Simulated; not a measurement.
# CH3, B3LYP: a self-consistent calculation at fixed positions

Program: an electronic-structure code (development build), plane waves with its own PAW datasets. The system is an isolated atom, molecule or cluster in a periodic box.

## Input

Lengths are in Å, energies in eV and positions fractional. Keys for the starting density, mixing and convergence are left out.

```yaml
crystal:
  lattice:
    - [9.27656, 0.0, 0.0]
    - [0.0, 8.970925, 0.0]
    - [0.0, 0.0, 9.240659]
  atoms:
    - { symbol: C, position: [0.491954473, 0.46446971, 0.516694591], spin: 1.0 }
    - { symbol: H, position: [0.580188342, 0.49475287, 0.587940987] }
    - { symbol: H, position: [0.419811658, 0.557432637, 0.507048725] }
    - { symbol: H, position: [0.539793709, 0.442567363, 0.412059013] }
kpoints:
  mp_grid: { grid: [1, 1, 1], shift: [0, 0, 0] }
magnetization:
  spin_polarized: true
scf:
  occupations: { method: fermi_dirac, width: 0.0143 }
hamiltonian:
  pseudopotentials: { kind: paw }
  xc: b3lyp
basis:
  ecutwfc: 420
```

## Result

- Free energy: -298.8738 eV per cell, -74.7184 eV per atom (its zero depends on the PAW datasets)
- Valence electrons: 7
- k-points at the start of the run: 1
- Spin: collinear
- Total spin moment of the cell: about 1.0 μB

Electrons near each atom are the smooth valence density's integral over a sphere (radii in Å: C 1.06, H 0.66). The spheres may overlap, only waves up to 11 Å⁻¹ are summed, and the values aren't ionic charges. The spin moments are the program's own, from other spheres that don't overlap.

| Atom | Electrons | Spin moment, μB |
|---|---|---|
| C 1 | 4.21 | 0.17 |
| H 2 | 0.88 | 0.00 |
| H 3 | 0.89 | 0.00 |
| H 4 | 0.88 | 0.00 |

Long-wave Fourier components of the smooth valence density, as its integral over the cell times exp(-iG·r), in electrons:

| h k l | d, Å | Re | Im |
|---|---|---|---|
| 1 0 0 | 9.277 | -6.37 | 0.01 |
| 0 0 1 | 9.241 | -6.33 | 0.46 |
| 0 1 0 | 8.971 | -6.38 | -0.92 |
| 1 0 1 | 6.547 | 5.71 | -0.32 |
| 1 0 -1 | 6.547 | 5.84 | 0.46 |
| 1 1 0 | 6.449 | 5.99 | 0.85 |
| 1 -1 0 | 6.449 | 5.63 | -0.91 |
| 0 1 1 | 6.437 | 5.71 | 0.36 |
| 0 1 -1 | 6.437 | 5.84 | 1.25 |
| 1 1 1 | 5.288 | -5.30 | -0.47 |
| 1 1 -1 | 5.288 | -5.56 | -1.17 |
| 1 -1 1 | 5.288 | -5.10 | 1.13 |
| 1 -1 -1 | 5.288 | -5.12 | 0.33 |
| 2 0 0 | 4.638 | 4.82 | -0.04 |

This state isn't known to be the ground state.
